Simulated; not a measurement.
# Cs2Hg2Cl6, BLYP: a self-consistent calculation at fixed positions

Program: an electronic-structure code (development build), plane waves with its own PAW datasets. The cell is disordered. It was generated, and needn't be a real material.

## Input

Lengths are in Å, energies in eV and positions fractional. Keys for the starting density, mixing and convergence are left out.

```yaml
crystal:
  lattice:
    - [6.053299, -0.203433, -0.157223]
    - [0.106042, 7.756351, -0.229563]
    - [0.989965, -0.465786, 7.498549]
  atoms:
    - { symbol: Cs, position: [0.969058, 0.660883, 0.87021] }
    - { symbol: Cs, position: [0.835292, 0.104593, 0.420365] }
    - { symbol: Hg, position: [0.445436, 0.897905, 0.091431] }
    - { symbol: Hg, position: [0.369479, 0.30451, 0.202878] }
    - { symbol: Cl, position: [0.575715, 0.555742, 0.436951] }
    - { symbol: Cl, position: [0.00274, 0.532903, 0.312147] }
    - { symbol: Cl, position: [0.498925, 0.161087, 0.845993] }
    - { symbol: Cl, position: [0.259945, 0.787289, 0.427351] }
    - { symbol: Cl, position: [0.496071, 0.832645, 0.70175] }
    - { symbol: Cl, position: [0.908144, 0.210845, 0.960896] }
kpoints:
  mp_grid: { grid: [3, 3, 3], shift: [0.0, 0.5, 0.5] }
magnetization:
  spin_polarized: false
scf:
  occupations: { method: fermi_dirac }
  lower_state_search: "off"
hamiltonian:
  pseudopotentials: { kind: paw }
  xc: blyp
basis:
  ecutwfc: 420
```

## Result

- Free energy: -45573.2057 eV per cell, -4557.3206 eV per atom (its zero depends on the PAW datasets)
- Energy extrapolated to zero smearing: -45573.0773 eV per cell
- Valence electrons: 100
- k-points at the start of the run: 14
- Spin: not polarised

Electrons near each atom are the smooth valence density's integral over a sphere (radii in Å: Cs 1.40, Hg 1.40, Cl 1.28). The spheres may overlap, only waves up to 11 Å⁻¹ are summed, and the values aren't ionic charges.

| Atom | Electrons |
|---|---|
| Cs 1 | 6.66 |
| Cs 2 | 6.67 |
| Hg 3 | 18.47 |
| Hg 4 | 18.39 |
| Cl 5 | 6.07 |
| Cl 6 | 6.08 |
| Cl 7 | 6.09 |
| Cl 8 | 6.10 |
| Cl 9 | 6.09 |
| Cl 10 | 6.10 |

Long-wave Fourier components of the smooth valence density, as its integral over the cell times exp(-iG·r), in electrons:

| h k l | d, Å | Re | Im |
|---|---|---|---|
| 0 1 0 | 7.729 | 7.87 | -1.11 |
| 0 0 1 | 7.506 | 13.3 | -23.9 |
| 1 0 0 | 6.024 | -25.3 | -12.0 |
| 0 1 -1 | 5.636 | 22.1 | -11.9 |
| 0 1 1 | 5.164 | 1.20 | -0.68 |
| 1 0 1 | 4.961 | -24.4 | 4.09 |
| 1 -1 0 | 4.774 | -15.9 | 1.18 |
| 1 1 0 | 4.729 | -13.0 | -1.34 |
| 1 0 -1 | 4.473 | 5.45 | -15.8 |
| 1 -1 1 | 4.306 | -10.6 | -9.46 |
| 1 1 1 | 4.055 | -13.1 | 2.93 |
| 1 1 -1 | 3.949 | -22.3 | -6.03 |
| 0 2 0 | 3.865 | -13.0 | 10.2 |
| 1 -1 -1 | 3.798 | -8.01 | 4.06 |

This state isn't known to be the ground state.
